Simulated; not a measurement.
# Cu2Fe2SeS3, PBEsol: a self-consistent calculation at fixed positions

Program: an electronic-structure code (development build), plane waves with its own PAW datasets. The cell is a crystal's, with a point defect. It was generated, and needn't be a real material.

## Input

Lengths are in Å, energies in eV and positions fractional. Keys for the starting density, mixing and convergence are left out.

```yaml
crystal:
  lattice:
    - [-0.091085, 5.32517, -0.022111]
    - [5.360299, -0.091085, 0.119667]
    - [2.5167, 2.638828, -5.322214]
  atoms:
    - { symbol: Cu, position: [0.020699, 0.009394, 0.975069] }
    - { symbol: Cu, position: [0.808353, 0.279861, 0.490084] }
    - { symbol: Fe, position: [0.518031, 0.483945, 0.027858] }
    - { symbol: Fe, position: [0.218461, 0.725289, 0.540045] }
    - { symbol: Se, position: [0.329531, 0.382805, 0.752285] }
    - { symbol: S, position: [0.626963, 0.090836, 0.242399] }
    - { symbol: S, position: [0.845796, 0.861083, 0.788967] }
    - { symbol: S, position: [0.138321, 0.6426, 0.240484] }
kpoints:
  mp_grid: { grid: [4, 4, 4], shift: [0.5, 0.5, 0.0] }
magnetization:
  spin_polarized: false
scf:
  occupations: { method: gaussian, width: 0.2748 }
  lower_state_search: "off"
hamiltonian:
  pseudopotentials: { kind: paw }
  xc: pbesol
basis:
  ecutwfc: 420
```

## Result

- Free energy: -30153.7742 eV per cell, -3769.2218 eV per atom (its zero depends on the PAW datasets)
- Energy extrapolated to zero smearing: -30153.6037 eV per cell
- Valence electrons: 104
- k-points at the start of the run: 32
- Spin: not polarised

Electrons near each atom are the smooth valence density's integral over a sphere (radii in Å: Cu 1.40, Fe 1.40, Se 1.40, S 1.32). The spheres may overlap, only waves up to 11 Å⁻¹ are summed, and the values aren't ionic charges.

| Atom | Electrons |
|---|---|
| Cu 1 | 19.09 |
| Cu 2 | 18.47 |
| Fe 3 | 15.65 |
| Fe 4 | 15.83 |
| Se 5 | 15.40 |
| S 6 | 5.29 |
| S 7 | 5.51 |
| S 8 | 5.41 |

Long-wave Fourier components of the smooth valence density, as its integral over the cell times exp(-iG·r), in electrons:

| h k l | d, Å | Re | Im |
|---|---|---|---|
| 0 0 1 | 5.367 | 1.85 | 11.9 |
| 0 1 0 | 4.878 | -8.49 | -10.1 |
| 1 0 1 | 4.782 | 8.06 | -1.19 |
| 1 0 0 | 4.755 | 7.52 | -6.85 |
| 0 1 1 | 4.709 | 11.2 | -1.79 |
| 1 -1 0 | 3.840 | 8.10 | 3.62 |
| 1 1 1 | 3.712 | -6.87 | 0.89 |
| 1 -1 1 | 3.179 | 49.1 | 11.7 |
| 1 1 0 | 3.091 | 46.0 | 12.0 |
| 1 -1 -1 | 3.070 | 54.9 | -22.1 |
| 0 1 -1 | 3.037 | 5.76 | 4.83 |
| 1 1 2 | 3.017 | 51.8 | -28.2 |
| 1 0 2 | 2.979 | 7.37 | 19.2 |
| 1 0 -1 | 2.960 | -15.4 | -3.76 |

This state isn't known to be the ground state.
